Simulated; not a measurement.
# F5CrCs2, PBE: a self-consistent calculation at fixed positions

Program: an electronic-structure code (development build), plane waves with its own PAW datasets. The cell is a crystal's, with a point defect. It was generated, and needn't be a real material. It carries a charge of +1 e.

## Input

Lengths are in Å, energies in eV and positions fractional. Keys for the starting density, mixing and convergence are left out.

```yaml
crystal:
  lattice:
    - [-0.127528, 4.213558, 4.511165]
    - [4.132713, -0.036576, 4.420213]
    - [4.383023, 4.372916, -0.286886]
  atoms:
    - { symbol: F, position: [0.788418, 0.177587, 0.203318] }
    - { symbol: F, position: [0.19888, 0.756903, 0.229673] }
    - { symbol: F, position: [0.210929, 0.751383, 0.83905] }
    - { symbol: F, position: [0.796748, 0.172544, 0.81955] }
    - { symbol: F, position: [0.185189, 0.199447, 0.81524] }
    - { symbol: Cr, position: [0.033488, 0.976345, 0.029347], spin: 3.0 }
    - { symbol: Cs, position: [0.243231, 0.224511, 0.256756] }
    - { symbol: Cs, position: [0.761438, 0.788305, 0.749988] }
kpoints:
  mp_grid: { grid: [4, 4, 4], shift: [0.5, 0.5, 0.5] }
magnetization:
  spin_polarized: true
scf:
  occupations: { method: fermi_dirac }
hamiltonian:
  pseudopotentials: { kind: paw }
  xc: pbe
total_charge: 1
basis:
  ecutwfc: 420
```

## Result

- Free energy: -18771.3906 eV per cell, -2346.4238 eV per atom (its zero depends on the PAW datasets)
- Energy extrapolated to zero smearing: -18771.3519 eV per cell
- Valence electrons: 66
- k-points at the start of the run: 32
- Spin: collinear
- Total spin moment of the cell: about 2.0 μB

Electrons near each atom are the smooth valence density's integral over a sphere (radii in Å: F 0.96, Cr 1.40, Cs 1.40). The spheres may overlap, only waves up to 11 Å⁻¹ are summed, and the values aren't ionic charges. The spin moments are the program's own, from other spheres that don't overlap.

| Atom | Electrons | Spin moment, μB |
|---|---|---|
| F 1 | 6.76 | 0.03 |
| F 2 | 6.82 | 0.03 |
| F 3 | 6.70 | 0.02 |
| F 4 | 6.68 | 0.01 |
| F 5 | 6.70 | 0.05 |
| Cr 6 | 16.29 | 1.34 |
| Cs 7 | 6.67 | 0.00 |
| Cs 8 | 6.68 | 0.00 |

Long-wave Fourier components of the smooth valence density, as the integral over the cell of the density times exp(-iG·r), in electrons:

| h k l | d, Å | Re | Im |
|---|---|---|---|
| 0 0 1 | 5.352 | 22.9 | 2.89 |
| 1 0 0 | 5.101 | 21.6 | -8.31 |
| 0 1 0 | 4.967 | 21.8 | -3.30 |
| 1 1 1 | 4.922 | 19.7 | -7.82 |
| 1 1 0 | 4.593 | 20.8 | 1.43 |
| 0 1 1 | 4.309 | 9.74 | -0.41 |
| 1 0 1 | 4.307 | 8.01 | -3.95 |
| 1 0 -1 | 3.283 | 15.3 | -3.72 |
| 0 1 -1 | 3.210 | 12.9 | -0.50 |
| 1 1 2 | 3.086 | 3.62 | -3.96 |
| 2 1 1 | 3.078 | 12.2 | -8.13 |
| 1 2 1 | 3.019 | 12.4 | -4.25 |
| 1 -1 0 | 3.008 | 1.49 | 1.48 |
| 1 1 -1 | 2.847 | 12.0 | 5.81 |

This state isn't known to be the ground state.
